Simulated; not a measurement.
# Be2K2F8Pb, PBE: a self-consistent calculation at fixed positions

Program: an electronic-structure code (development build), plane waves with its own PAW datasets. The cell is strained, with displaced atoms. It was generated, and needn't be a real material.

## Input

Lengths are in Å, energies in eV and positions fractional. Keys for the starting density, mixing and convergence are left out.

```yaml
crystal:
  lattice:
    - [5.54427, 0.038197, 0.06165]
    - [-2.739055, 4.791101, -0.110916]
    - [-2.683881, 1.46845, 6.979851]
  atoms:
    - { symbol: Be, position: [0.402029, 0.595516, 0.219115] }
    - { symbol: Be, position: [0.601299, 0.408564, 0.781289] }
    - { symbol: K, position: [0.206818, 0.774879, 0.626024] }
    - { symbol: K, position: [0.786866, 0.199177, 0.387714] }
    - { symbol: F, position: [0.320465, 0.663943, 0.987468] }
    - { symbol: F, position: [0.671779, 0.330259, 0.006824] }
    - { symbol: Pb, position: [0.010864, 0.007371, 0.997582] }
    - { symbol: F, position: [0.256489, 0.701012, 0.288583] }
    - { symbol: F, position: [0.2851, 0.258525, 0.302393] }
    - { symbol: F, position: [0.73758, 0.707914, 0.296742] }
    - { symbol: F, position: [0.714848, 0.292664, 0.702787] }
    - { symbol: F, position: [0.263771, 0.296143, 0.709694] }
    - { symbol: F, position: [0.723232, 0.754268, 0.70627] }
kpoints:
  mp_grid: { grid: [4, 4, 3], shift: [0.0, 0.5, 0.5] }
magnetization:
  spin_polarized: false
scf:
  occupations: { method: fermi_dirac, width: 0.0142 }
  lower_state_search: "off"
hamiltonian:
  pseudopotentials: { kind: paw }
  xc: pbe
basis:
  ecutwfc: 420
```

## Result

- Free energy: -21650.2943 eV per cell, -1665.4073 eV per atom (its zero depends on the PAW datasets)
- Energy extrapolated to zero smearing: -21650.2943 eV per cell
- Valence electrons: 92
- k-points at the start of the run: 24
- Spin: not polarised

Electrons near each atom are the smooth valence density's integral over a sphere (radii in Å: Be 1.31, K 1.40, F 0.96, Pb 1.40). The spheres may overlap, only waves up to 11 Å⁻¹ are summed, and the values aren't ionic charges.

| Atom | Electrons |
|---|---|
| Be 1 | 5.30 |
| Be 2 | 5.69 |
| K 3 | 7.84 |
| K 4 | 7.83 |
| F 5 | 6.72 |
| F 6 | 6.73 |
| Pb 7 | 11.60 |
| F 8 | 6.77 |
| F 9 | 6.73 |
| F 10 | 6.74 |
| F 11 | 6.80 |
| F 12 | 6.74 |
| F 13 | 6.73 |

Long-wave Fourier components of the smooth valence density, as its integral over the cell times exp(-iG·r), in electrons:

| h k l | d, Å | Re | Im |
|---|---|---|---|
| 0 0 1 | 7.033 | 3.30 | 0.99 |
| 0 1 0 | 4.722 | -2.14 | -0.34 |
| 1 0 0 | 4.713 | 0.87 | -0.83 |
| 1 -1 -1 | 4.620 | 1.94 | -0.54 |
| 1 -1 0 | 4.408 | 5.36 | -0.09 |
| 1 0 -1 | 4.389 | 6.42 | -0.93 |
| 0 1 1 | 4.321 | 5.87 | 0.01 |
| 0 1 -1 | 3.614 | -0.90 | 0.03 |
| 1 0 1 | 3.568 | -1.27 | -1.80 |
| 0 0 2 | 3.517 | -10.2 | 1.01 |
| 1 -1 -2 | 3.478 | -3.20 | -1.27 |
| 1 -1 1 | 3.219 | 9.19 | -0.48 |
| 1 0 -2 | 3.174 | 10.5 | 0.38 |
| 0 1 2 | 3.120 | 13.0 | -1.21 |

This state isn't known to be the ground state.
